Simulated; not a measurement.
# Y2, r2SCAN: a self-consistent calculation at fixed positions

Program: an electronic-structure code (development build), plane waves with its own PAW datasets. The cell is a known structure type with other elements put in, then strained and with its atoms displaced. It was generated, and needn't be a real material.

## Input

Lengths are in Å, energies in eV and positions fractional. Keys for the starting density, mixing and convergence are left out.

```yaml
crystal:
  lattice:
    - [3.523514, -0.092403, 0.104292]
    - [-0.092403, 3.714163, -0.035549]
    - [0.104292, -0.035549, 3.708788]
  atoms:
    - { symbol: "Y", position: [0.02001, 0.004804, 0.030223] }
    - { symbol: "Y", position: [0.496961, 0.529622, 0.517665] }
kpoints:
  mp_grid: { grid: [5, 5, 5], shift: [0.5, 0.5, 0.5] }
magnetization:
  spin_polarized: false
scf:
  occupations: { method: gaussian, width: 0.1516 }
  lower_state_search: "off"
hamiltonian:
  pseudopotentials: { kind: paw }
  xc: r2scan
basis:
  ecutwfc: 500
```

## Result

- Free energy: -7718.2168 eV per cell, -3859.1084 eV per atom (its zero depends on the PAW datasets)
- Energy extrapolated to zero smearing: -7718.1975 eV per cell
- Valence electrons: 22
- k-points at the start of the run: 63
- Spin: not polarised

Electrons near each atom are the smooth valence density's integral over a sphere (radii in Å: Y 1.40). The spheres may overlap, only waves up to 11 Å⁻¹ are summed, and the values aren't ionic charges.

| Atom | Electrons |
|---|---|
| Y 1 | 9.15 |
| Y 2 | 9.15 |

Long-wave Fourier components of the smooth valence density, as its integral over the cell times exp(-iG·r), in electrons:

| h k l | d, Å | Re | Im |
|---|---|---|---|
| 0 1 0 | 3.710 | 0.11 | 1.01 |
| 0 0 1 | 3.704 | -0.08 | -0.51 |
| 1 0 0 | 3.516 | -0.05 | -0.89 |
| 0 1 -1 | 2.644 | 8.81 | 0.37 |
| 1 0 1 | 2.626 | 8.56 | -1.77 |
| 1 -1 0 | 2.619 | 8.65 | 0.47 |
| 0 1 1 | 2.599 | 8.39 | -2.22 |
| 1 1 0 | 2.490 | 8.12 | -1.32 |
| 1 0 -1 | 2.480 | 8.15 | 0.79 |
| 1 -1 1 | 2.195 | -0.12 | -1.25 |
| 1 1 1 | 2.095 | -0.06 | -0.20 |
| 1 -1 -1 | 2.085 | 0.14 | -0.66 |
| 1 1 -1 | 2.039 | 0.00 | 0.24 |
| 0 2 0 | 1.855 | 4.85 | -1.07 |

This state isn't known to be the ground state.
